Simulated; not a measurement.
# SrTe2, r2SCAN0: a self-consistent calculation at fixed positions

Program: an electronic-structure code (development build), plane waves with its own PAW datasets. The cell is a known structure type with other elements put in, at an estimated volume. It was generated, and needn't be a real material.

## Input

Lengths are in Å, energies in eV and positions fractional. Keys for the starting density, mixing and convergence are left out.

```yaml
crystal:
  lattice:
    - [0.0, 3.605392, 3.605392]
    - [3.605392, 0.0, 3.605392]
    - [3.605392, 3.605392, 0.0]
  atoms:
    - { symbol: Sr, position: [0.0, 0.0, 0.0] }
    - { symbol: Te, position: [0.25, 0.25, 0.25] }
    - { symbol: Te, position: [0.75, 0.75, 0.75] }
kpoints:
  mp_grid: { grid: [3, 3, 3], shift: [0, 0, 0] }
magnetization:
  spin_polarized: false
scf:
  occupations: { method: fermi_dirac }
hamiltonian:
  pseudopotentials: { kind: paw }
  xc: r2scan0
basis:
  ecutwfc: 500
```

## Result

The hybrid ran on the mesh above. Its free energy and density were then corrected to a 4×4×4 mesh, by adding the change that an r2SCAN run showed between the two meshes.

- Free energy: -17546.3758 eV per cell, -5848.7919 eV per atom (its zero depends on the PAW datasets)
- Valence electrons: 42
- k-points at the start of the run: 4
- Spin: not polarised

Electrons near each atom are the smooth valence density's integral over a sphere (radii in Å: Sr 1.40, Te 1.40). The spheres may overlap, only waves up to 11 Å⁻¹ are summed, and the values aren't ionic charges.

| Atom | Electrons |
|---|---|
| Sr 1 | 8.17 |
| Te 2 | 14.14 |
| Te 3 | 14.14 |

Long-wave Fourier components of the smooth valence density, as its integral over the cell times exp(-iG·r), in electrons:

| h k l | d, Å | Re | Im |
|---|---|---|---|
| 0 1 0 | 4.163 | 6.30 | 0.00 |
| 1 0 0 | 4.163 | 6.30 | 0.00 |
| 1 1 1 | 4.163 | 6.30 | 0.00 |
| 0 0 1 | 4.163 | 6.30 | 0.00 |
| 0 1 1 | 3.605 | -16.1 | 0.00 |
| 1 0 1 | 3.605 | -16.1 | 0.00 |
| 1 1 0 | 3.605 | -16.1 | 0.00 |
| 0 1 -1 | 2.549 | 19.7 | 0.00 |
| 1 0 -1 | 2.549 | 19.7 | 0.00 |
| 1 1 2 | 2.549 | 19.7 | 0.00 |
| 1 2 1 | 2.549 | 19.7 | 0.00 |
| 1 -1 0 | 2.549 | 19.7 | 0.00 |
| 2 1 1 | 2.549 | 19.7 | 0.00 |
| 2 2 1 | 2.174 | 2.77 | 0.00 |

This state isn't known to be the ground state.
